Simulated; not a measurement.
# Sr2Ti2O6, r2SCAN: a self-consistent calculation at fixed positions

Program: an electronic-structure code (development build), plane waves with its own PAW datasets. The cell is a known structure type with other elements put in, at an estimated volume. It was generated, and needn't be a real material.

## Input

Lengths are in Å, energies in eV and positions fractional. Keys for the starting density, mixing and convergence are left out.

```yaml
crystal:
  lattice:
    - [7.832406, 0.0, 0.0]
    - [0.0, 3.916203, 0.0]
    - [0.0, 0.0, 3.916203]
  atoms:
    - { symbol: Sr, position: [0.25, 0.5, 0.5] }
    - { symbol: Sr, position: [0.75, 0.5, 0.5] }
    - { symbol: Ti, position: [0.0, 0.0, 0.0] }
    - { symbol: Ti, position: [0.5, 0.0, 0.0] }
    - { symbol: O, position: [0.25, 0.0, 0.0] }
    - { symbol: O, position: [0.75, 0.0, 0.0] }
    - { symbol: O, position: [0.0, 0.5, 0.0] }
    - { symbol: O, position: [0.5, 0.5, 0.0] }
    - { symbol: O, position: [0.0, 0.0, 0.5] }
    - { symbol: O, position: [0.5, 0.0, 0.5] }
kpoints:
  mp_grid: { grid: [3, 5, 5], shift: [0.0, 0.5, 0.5] }
magnetization:
  spin_polarized: false
scf:
  occupations: { method: fermi_dirac, width: 0.0268 }
hamiltonian:
  pseudopotentials: { kind: paw }
  xc: r2scan
basis:
  ecutwfc: 500
```

## Result

- Free energy: -15549.4467 eV per cell, -1554.9447 eV per atom (its zero depends on the PAW datasets)
- Energy extrapolated to zero smearing: -15549.4467 eV per cell
- Valence electrons: 80
- k-points at the start of the run: 12
- Spin: not polarised

Electrons near each atom are the smooth valence density's integral over a sphere (radii in Å: Sr 1.40, Ti 1.40, O 0.95). The spheres may overlap, only waves up to 11 Å⁻¹ are summed, and the values aren't ionic charges.

| Atom | Electrons |
|---|---|
| Sr 1 | 8.04 |
| Sr 2 | 8.04 |
| Ti 3 | 11.97 |
| Ti 4 | 11.97 |
| O 5 | 5.77 |
| O 6 | 5.77 |
| O 7 | 5.77 |
| O 8 | 5.77 |
| O 9 | 5.77 |
| O 10 | 5.77 |

Long-wave Fourier components of the smooth valence density, as its integral over the cell times exp(-iG·r), in electrons:

| h k l | d, Å | Re | Im |
|---|---|---|---|
| 0 0 1 | 3.916 | 15.2 | 0.00 |
| 0 1 0 | 3.916 | 15.2 | 0.00 |
| 2 0 0 | 3.916 | 15.2 | 0.00 |
| 0 1 1 | 2.769 | 13.1 | 0.00 |
| 0 1 -1 | 2.769 | 13.1 | 0.00 |
| 2 0 1 | 2.769 | 13.1 | 0.00 |
| 2 0 -1 | 2.769 | 13.1 | 0.00 |
| 2 1 0 | 2.769 | 13.1 | 0.00 |
| 2 -1 0 | 2.769 | 13.1 | 0.00 |
| 2 1 1 | 2.261 | -16.5 | 0.00 |
| 2 1 -1 | 2.261 | -16.5 | 0.00 |
| 2 -1 1 | 2.261 | -16.5 | 0.00 |
| 2 -1 -1 | 2.261 | -16.5 | 0.00 |
| 0 0 2 | 1.958 | 31.4 | 0.00 |

This state isn't known to be the ground state.
